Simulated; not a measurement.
# Cu2Cl2Ba2, r2SCAN: a self-consistent calculation at fixed positions

Program: an electronic-structure code (development build), plane waves with its own PAW datasets. The cell is a known structure type with other elements put in, then strained and with its atoms displaced. It was generated, and needn't be a real material.

## Input

Lengths are in Å, energies in eV and positions fractional. Keys for the starting density, mixing and convergence are left out.

```yaml
crystal:
  lattice:
    - [4.628829, 0.087238, 0.133136]
    - [-2.238864, 4.104566, -0.010339]
    - [0.265878, 0.129664, 9.550066]
  atoms:
    - { symbol: Cu, position: [0.324534, 0.627583, 0.753605] }
    - { symbol: Cu, position: [0.628045, 0.350414, 0.256015] }
    - { symbol: Cl, position: [0.375811, 0.68323, 0.220188] }
    - { symbol: Cl, position: [0.54683, 0.329639, 0.727227] }
    - { symbol: Ba, position: [0.912422, 0.962993, 0.995271] }
    - { symbol: Ba, position: [0.984488, 0.921304, 0.510123] }
kpoints:
  mp_grid: { grid: [5, 4, 2], shift: [0.5, 0.5, 0.0] }
magnetization:
  spin_polarized: false
scf:
  occupations: { method: fermi_dirac, width: 0.0611 }
  lower_state_search: "off"
hamiltonian:
  pseudopotentials: { kind: paw }
  xc: r2scan
basis:
  ecutwfc: 500
```

## Result

- Free energy: -27361.9300 eV per cell, -4560.3217 eV per atom (its zero depends on the PAW datasets)
- Energy extrapolated to zero smearing: -27361.9158 eV per cell
- Valence electrons: 72
- k-points at the start of the run: 20
- Spin: not polarised

Electrons near each atom are the smooth valence density's integral over a sphere (radii in Å: Cu 1.40, Cl 1.28, Ba 1.40). The spheres may overlap, only waves up to 11 Å⁻¹ are summed, and the values aren't ionic charges.

| Atom | Electrons |
|---|---|
| Cu 1 | 18.59 |
| Cu 2 | 18.29 |
| Cl 3 | 6.23 |
| Cl 4 | 6.33 |
| Ba 5 | 7.32 |
| Ba 6 | 7.30 |

Long-wave Fourier components of the smooth valence density, as its integral over the cell times exp(-iG·r), in electrons:

| h k l | d, Å | Re | Im |
|---|---|---|---|
| 0 0 1 | 9.536 | 0.02 | 0.85 |
| 0 0 2 | 4.768 | -32.0 | -1.71 |
| 0 1 0 | 4.145 | -15.6 | 2.54 |
| 1 0 0 | 4.099 | -17.1 | -1.53 |
| 1 -1 0 | 3.976 | 0.47 | -1.30 |
| 1 0 1 | 3.854 | 21.1 | 3.62 |
| 0 1 1 | 3.837 | -16.1 | -0.53 |
| 0 1 -1 | 3.766 | 17.1 | 2.71 |
| 1 -1 1 | 3.717 | -22.3 | 6.17 |
| 1 0 -1 | 3.684 | -21.6 | -2.88 |
| 1 -1 -1 | 3.624 | 21.6 | 5.29 |
| 1 0 2 | 3.209 | 29.3 | 7.12 |
| 0 0 3 | 3.179 | 0.30 | 0.72 |
| 0 1 2 | 3.169 | 30.2 | 3.57 |

This state isn't known to be the ground state.
